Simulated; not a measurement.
# F5CdPt, PBE: a self-consistent calculation at fixed positions

Program: an electronic-structure code (development build), plane waves with its own PAW datasets. The cell is a crystal's, with a point defect. It was generated, and needn't be a real material.

## Input

Lengths are in Å, energies in eV and positions fractional. Keys for the starting density, mixing and convergence are left out.

```yaml
crystal:
  lattice:
    - [5.220811, 0.043282, 0.00596]
    - [-2.572922, 4.491584, 0.031068]
    - [-2.592235, 1.520211, 4.974853]
  atoms:
    - { symbol: F, position: [0.934121, 0.411056, 0.741417] }
    - { symbol: F, position: [0.634011, 0.770234, 0.79607] }
    - { symbol: F, position: [0.737808, 0.934155, 0.234111] }
    - { symbol: F, position: [0.100679, 0.643586, 0.233814] }
    - { symbol: F, position: [0.3682, 0.275958, 0.178241] }
    - { symbol: Cd, position: [0.499165, 0.495903, 0.479942] }
    - { symbol: Pt, position: [0.081402, 0.065518, 0.978927] }
kpoints:
  mp_grid: { grid: [4, 4, 4], shift: [0.0, 0.0, 0.0] }
magnetization:
  spin_polarized: false
scf:
  occupations: { method: fermi_dirac, width: 0.0518 }
  lower_state_search: "off"
hamiltonian:
  pseudopotentials: { kind: paw }
  xc: pbe
basis:
  ecutwfc: 420
```

## Result

- Free energy: -24813.2158 eV per cell, -3544.7451 eV per atom (its zero depends on the PAW datasets)
- Energy extrapolated to zero smearing: -24813.1671 eV per cell
- Valence electrons: 73
- k-points at the start of the run: 36
- Spin: not polarised

Electrons near each atom are the smooth valence density's integral over a sphere (radii in Å: F 0.96, Cd 1.40, Pt 1.40). The spheres may overlap, only waves up to 11 Å⁻¹ are summed, and the values aren't ionic charges.

| Atom | Electrons |
|---|---|
| F 1 | 6.69 |
| F 2 | 6.61 |
| F 3 | 6.62 |
| F 4 | 6.66 |
| F 5 | 6.95 |
| Cd 6 | 18.52 |
| Pt 7 | 17.55 |

Long-wave Fourier components of the smooth valence density, as its integral over the cell times exp(-iG·r), in electrons:

| h k l | d, Å | Re | Im |
|---|---|---|---|
| 0 0 1 | 4.966 | 3.31 | -6.19 |
| 1 0 0 | 4.364 | -2.24 | -1.46 |
| 1 -1 -1 | 4.303 | 4.90 | 2.37 |
| 0 1 0 | 4.301 | -7.13 | -1.52 |
| 0 1 1 | 3.885 | 27.0 | -6.54 |
| 1 0 -1 | 3.868 | 30.8 | -11.0 |
| 1 -1 0 | 3.834 | 27.1 | 4.77 |
| 1 0 1 | 2.896 | 12.9 | -1.79 |
| 1 -1 -2 | 2.874 | 28.4 | -12.8 |
| 0 1 -1 | 2.851 | 22.5 | -1.94 |
| 1 1 0 | 2.625 | 5.30 | -0.76 |
| 2 -1 -1 | 2.610 | 11.2 | -12.4 |
| 1 -2 -1 | 2.588 | 5.32 | 1.13 |
| 0 1 2 | 2.504 | -5.42 | -7.51 |

This state isn't known to be the ground state.
